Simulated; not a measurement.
# Os4La2, RPBE with spin-orbit coupling: a self-consistent calculation at fixed positions

Program: an electronic-structure code (development build), plane waves with its own PAW datasets. The cell is a known structure type with other elements put in, at an estimated volume. It was generated, and needn't be a real material.

## Input

Lengths are in Å, energies in eV and positions fractional. Keys for the starting density, mixing and convergence are left out.

```yaml
crystal:
  lattice:
    - [0.0, 3.850983, 3.850983]
    - [3.850983, 0.0, 3.850983]
    - [3.850983, 3.850983, 0.0]
  atoms:
    - { symbol: Os, position: [0.625, 0.625, 0.625] }
    - { symbol: Os, position: [0.125, 0.625, 0.625] }
    - { symbol: Os, position: [0.625, 0.625, 0.125] }
    - { symbol: Os, position: [0.625, 0.125, 0.625] }
    - { symbol: La, position: [0.0, 0.0, 0.0] }
    - { symbol: La, position: [0.25, 0.25, 0.25] }
kpoints:
  mp_grid: { grid: [4, 4, 4], shift: [0.0, 0.0, 0.0] }
magnetization:
  noncollinear: true
  spin_orbit: true
scf:
  occupations: { method: gaussian, width: 0.2431 }
hamiltonian:
  pseudopotentials: { kind: paw_fr }
  xc: rpbe
basis:
  ecutwfc: 420
```

## Result

- Free energy: -58238.1998 eV per cell, -9706.3666 eV per atom (its zero depends on the PAW datasets)
- Energy extrapolated to zero smearing: -58238.1002 eV per cell
- Valence electrons: 86
- k-points at the start of the run: 8
- Spin: spinor wavefunctions, with every site's spin moment under 0.01 μB

Electrons near each atom are the smooth valence density's integral over a sphere (radii in Å: Os 1.40, La 1.40). The spheres may overlap, only waves up to 11 Å⁻¹ are summed, and the values aren't ionic charges.

| Atom | Electrons |
|---|---|
| Os 1 | 14.91 |
| Os 2 | 14.91 |
| Os 3 | 14.91 |
| Os 4 | 14.91 |
| La 5 | 8.43 |
| La 6 | 8.43 |

Long-wave Fourier components of the smooth valence density, as its integral over the cell times exp(-iG·r), in electrons:

| h k l | d, Å | Re | Im |
|---|---|---|---|
| 0 0 1 | 4.447 | -10.5 | 10.5 |
| 0 1 0 | 4.447 | -10.5 | 10.5 |
| 1 0 0 | 4.447 | -10.5 | 10.5 |
| 1 1 1 | 4.447 | -10.5 | -10.5 |
| 0 1 -1 | 2.723 | 6.53 | 0.00 |
| 1 0 -1 | 2.723 | 6.53 | 0.00 |
| 1 1 2 | 2.723 | 6.53 | 0.00 |
| 1 2 1 | 2.723 | 6.53 | 0.00 |
| 1 -1 0 | 2.723 | 6.53 | 0.00 |
| 2 1 1 | 2.723 | 6.53 | 0.00 |
| 0 1 2 | 2.322 | 11.6 | 11.6 |
| 0 2 1 | 2.322 | 11.6 | 11.6 |
| 1 0 2 | 2.322 | 11.6 | 11.6 |
| 1 1 -1 | 2.322 | 11.6 | -11.6 |

This state isn't known to be the ground state.
